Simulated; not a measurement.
# Ir4Si4, a composed functional: a self-consistent calculation at fixed positions

Program: an electronic-structure code (development build), plane waves with its own PAW datasets. The cell is a known structure type with other elements put in, at an estimated volume. It was generated, and needn't be a real material.

## Input

Lengths are in Å, energies in eV and positions fractional. Keys for the starting density, mixing and convergence are left out.

```yaml
crystal:
  lattice:
    - [4.785927, 0.0, 0.0]
    - [0.0, 4.785927, 0.0]
    - [0.0, 0.0, 4.785927]
  atoms:
    - { symbol: Ir, position: [0.14, 0.14, 0.14] }
    - { symbol: Ir, position: [0.36, 0.86, 0.64] }
    - { symbol: Ir, position: [0.64, 0.36, 0.86] }
    - { symbol: Ir, position: [0.86, 0.64, 0.36] }
    - { symbol: Si, position: [0.84, 0.84, 0.84] }
    - { symbol: Si, position: [0.66, 0.16, 0.34] }
    - { symbol: Si, position: [0.34, 0.66, 0.16] }
    - { symbol: Si, position: [0.16, 0.34, 0.66] }
kpoints:
  mp_grid: { grid: [4, 4, 4], shift: [0.5, 0.5, 0.5] }
magnetization:
  spin_polarized: false
scf:
  occupations: { method: cold, width: 0.0126 }
  lower_state_search: "off"
hamiltonian:
  pseudopotentials: { kind: paw }
  xc: { exchange: b88, correlation: lyp }
basis:
  ecutwfc: 420
```

## Result

- Free energy: -50402.6014 eV per cell, -6300.3252 eV per atom (its zero depends on the PAW datasets)
- Energy extrapolated to zero smearing: -50402.6014 eV per cell
- Valence electrons: 84
- k-points at the start of the run: 4
- Spin: not polarised

Electrons near each atom are the smooth valence density's integral over a sphere (radii in Å: Ir 1.40, Si 1.40). The spheres may overlap, only waves up to 11 Å⁻¹ are summed, and the values aren't ionic charges.

| Atom | Electrons |
|---|---|
| Ir 1 | 16.31 |
| Ir 2 | 16.31 |
| Ir 3 | 16.31 |
| Ir 4 | 16.31 |
| Si 5 | 3.81 |
| Si 6 | 3.81 |
| Si 7 | 3.81 |
| Si 8 | 3.81 |

Long-wave Fourier components of the smooth valence density, as the integral over the cell of the density times exp(-iG·r), in electrons:

| h k l | d, Å | Re | Im |
|---|---|---|---|
| 0 1 1 | 3.384 | 0.00 | -19.3 |
| 0 1 -1 | 3.384 | 0.00 | -19.3 |
| 1 0 1 | 3.384 | 0.00 | -19.3 |
| 1 0 -1 | 3.384 | 0.00 | 19.3 |
| 1 1 0 | 3.384 | 0.00 | -19.3 |
| 1 -1 0 | 3.384 | 0.00 | -19.3 |
| 1 1 1 | 2.763 | 10.0 | 14.8 |
| 1 1 -1 | 2.763 | 10.0 | -14.8 |
| 1 -1 1 | 2.763 | 10.0 | -14.8 |
| 1 -1 -1 | 2.763 | 10.0 | 14.8 |
| 0 0 2 | 2.393 | -6.49 | 0.00 |
| 0 2 0 | 2.393 | -6.49 | 0.00 |
| 2 0 0 | 2.393 | -6.49 | 0.00 |
| 0 1 2 | 2.140 | 0.00 | -15.8 |

This state isn't known to be the ground state.
